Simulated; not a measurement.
# H12B4, a composed functional: a self-consistent calculation at fixed positions

Program: an electronic-structure code (development build), plane waves with its own PAW datasets. The cell is a known structure type with other elements put in, at an estimated volume, with no exact symmetry. It was generated, and needn't be a real material.

## Input

Lengths are in Å, energies in eV and positions fractional. Keys for the starting density, mixing and convergence are left out.

```yaml
crystal:
  lattice:
    - [4.51263241, -0.00167523, 0.05928475]
    - [-0.00247306, 6.67968972, -0.11999305]
    - [-1.49411198, -0.1017545, 5.2878933]
  atoms:
    - { symbol: H, position: [0.208671, 0.507822, 0.79565] }
    - { symbol: H, position: [0.307025, 0.997381, 0.68643] }
    - { symbol: H, position: [0.803896, 0.509102, 0.188288] }
    - { symbol: H, position: [0.702214, 0.99137, 0.308271] }
    - { symbol: H, position: [0.11568, 0.379491, 0.470426] }
    - { symbol: H, position: [0.38663, 0.874744, 0.024576] }
    - { symbol: H, position: [0.870434, 0.622961, 0.526431] }
    - { symbol: H, position: [0.620398, 0.129831, 0.98727] }
    - { symbol: H, position: [0.79412, 0.339256, 0.660736] }
    - { symbol: H, position: [0.698596, 0.862951, 0.823279] }
    - { symbol: H, position: [0.210945, 0.64361, 0.327605] }
    - { symbol: H, position: [0.310477, 0.14107, 0.173522] }
    - { symbol: B, position: [0.004603, 0.467803, 0.632284] }
    - { symbol: B, position: [0.476969, 0.954924, 0.844277] }
    - { symbol: B, position: [0.998842, 0.539465, 0.370598] }
    - { symbol: B, position: [0.509021, 0.043917, 0.147066] }
kpoints:
  mp_grid: { grid: [4, 3, 4], shift: [0.0, 0.0, 0.5] }
magnetization:
  spin_polarized: false
scf:
  occupations: { method: cold, width: 0.0129 }
  lower_state_search: "off"
hamiltonian:
  pseudopotentials: { kind: paw }
  xc: { exchange: pbe, correlation: lda }
basis:
  ecutwfc: 420
```

## Result

- Free energy: -838.5990 eV per cell, -52.4124 eV per atom (its zero depends on the PAW datasets)
- Energy extrapolated to zero smearing: -838.5990 eV per cell
- Valence electrons: 24
- k-points at the start of the run: 24
- Spin: not polarised

Electrons near each atom are the smooth valence density's integral over a sphere (radii in Å: H 0.66, B 1.15). The spheres may overlap, only waves up to 11 Å⁻¹ are summed, and the values aren't ionic charges.

| Atom | Electrons |
|---|---|
| H 1 | 0.86 |
| H 2 | 0.94 |
| H 3 | 0.83 |
| H 4 | 0.85 |
| H 5 | 0.83 |
| H 6 | 0.80 |
| H 7 | 0.82 |
| H 8 | 0.77 |
| H 9 | 0.72 |
| H 10 | 0.81 |
| H 11 | 0.76 |
| H 12 | 0.85 |
| B 13 | 3.80 |
| B 14 | 3.65 |
| B 15 | 3.84 |
| B 16 | 3.73 |

Long-wave Fourier components of the smooth valence density, as its integral over the cell times exp(-iG·r), in electrons:

| h k l | d, Å | Re | Im |
|---|---|---|---|
| 0 1 0 | 6.676 | 0.01 | 0.20 |
| 0 0 1 | 5.304 | -0.58 | -0.02 |
| 1 0 0 | 4.359 | -0.21 | -0.14 |
| 0 1 -1 | 4.231 | 7.06 | -0.11 |
| 0 1 1 | 4.080 | 6.47 | -0.03 |
| 1 0 -1 | 3.900 | -7.21 | -0.01 |
| 1 -1 0 | 3.667 | -10.2 | -0.04 |
| 1 1 0 | 3.632 | -9.77 | 0.06 |
| 1 1 -1 | 3.394 | -1.49 | -0.21 |
| 1 -1 -1 | 3.342 | 1.93 | -0.07 |
| 0 2 0 | 3.338 | 8.23 | -0.23 |
| 1 0 1 | 3.007 | -5.13 | -0.02 |
| 0 2 -1 | 2.874 | 3.67 | -0.06 |
| 0 2 1 | 2.779 | -4.30 | -0.05 |

This state isn't known to be the ground state.
